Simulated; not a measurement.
# Nb3Ba3Ge3, revPBE: a self-consistent calculation at fixed positions

Program: an electronic-structure code (development build), plane waves with its own PAW datasets. The cell is a known structure type with other elements put in, at an estimated volume. It was generated, and needn't be a real material.

## Input

Lengths are in Å, energies in eV and positions fractional. Keys for the starting density, mixing and convergence are left out.

```yaml
crystal:
  lattice:
    - [7.4243387, 0.0, 0.0]
    - [-3.71216886, 6.42967011, 0.0]
    - [0.0, 0.0, 4.12198301]
  atoms:
    - { symbol: Nb, position: [0.582, 0.0, 0.5] }
    - { symbol: Nb, position: [0.418, 0.418, 0.5] }
    - { symbol: Nb, position: [0.0, 0.582, 0.5] }
    - { symbol: Ba, position: [0.252, 0.0, 0.0] }
    - { symbol: Ba, position: [0.748, 0.748, 0.0] }
    - { symbol: Ba, position: [0.0, 0.252, 0.0] }
    - { symbol: Ge, position: [0.3333, 0.6667, 0.0] }
    - { symbol: Ge, position: [0.6667, 0.3333, 0.0] }
    - { symbol: Ge, position: [0.0, 0.0, 0.5] }
kpoints:
  mp_grid: { grid: [3, 3, 5], shift: [0.0, 0.0, 0.5] }
magnetization:
  spin_polarized: false
scf:
  occupations: { method: gaussian, width: 0.0632 }
  lower_state_search: "off"
hamiltonian:
  pseudopotentials: { kind: paw }
  xc: revpbe
basis:
  ecutwfc: 420
```

## Result

- Free energy: -44428.5797 eV per cell, -4936.5089 eV per atom (its zero depends on the PAW datasets)
- Energy extrapolated to zero smearing: -44428.5682 eV per cell
- Valence electrons: 111
- k-points at the start of the run: 12
- Spin: not polarised

Electrons near each atom are the smooth valence density's integral over a sphere (radii in Å: Nb 1.40, Ba 1.40, Ge 1.40). The spheres may overlap, only waves up to 11 Å⁻¹ are summed, and the values aren't ionic charges.

| Atom | Electrons |
|---|---|
| Nb 1 | 11.11 |
| Nb 2 | 11.11 |
| Nb 3 | 11.11 |
| Ba 4 | 7.74 |
| Ba 5 | 7.74 |
| Ba 6 | 7.74 |
| Ge 7 | 13.08 |
| Ge 8 | 13.08 |
| Ge 9 | 13.36 |

Long-wave Fourier components of the smooth valence density, as its integral over the cell times exp(-iG·r), in electrons:

| h k l | d, Å | Re | Im |
|---|---|---|---|
| 0 1 0 | 6.430 | -0.64 | 0.00 |
| 1 0 0 | 6.430 | -0.64 | 0.00 |
| 1 -1 0 | 6.430 | -0.65 | 0.00 |
| 0 0 1 | 4.122 | 0.89 | 0.00 |
| 1 1 0 | 3.712 | 17.4 | 5.47 |
| 2 -1 0 | 3.712 | 17.4 | -5.47 |
| 1 -2 0 | 3.712 | 17.4 | 5.47 |
| 0 1 1 | 3.470 | -10.9 | 0.00 |
| 0 1 -1 | 3.470 | -10.9 | 0.00 |
| 1 0 1 | 3.470 | -10.9 | 0.00 |
| 1 0 -1 | 3.470 | -10.9 | 0.00 |
| 1 -1 1 | 3.470 | -10.9 | 0.00 |
| 1 -1 -1 | 3.470 | -10.9 | 0.00 |
| 0 2 0 | 3.215 | 10.9 | 0.00 |

This state isn't known to be the ground state.
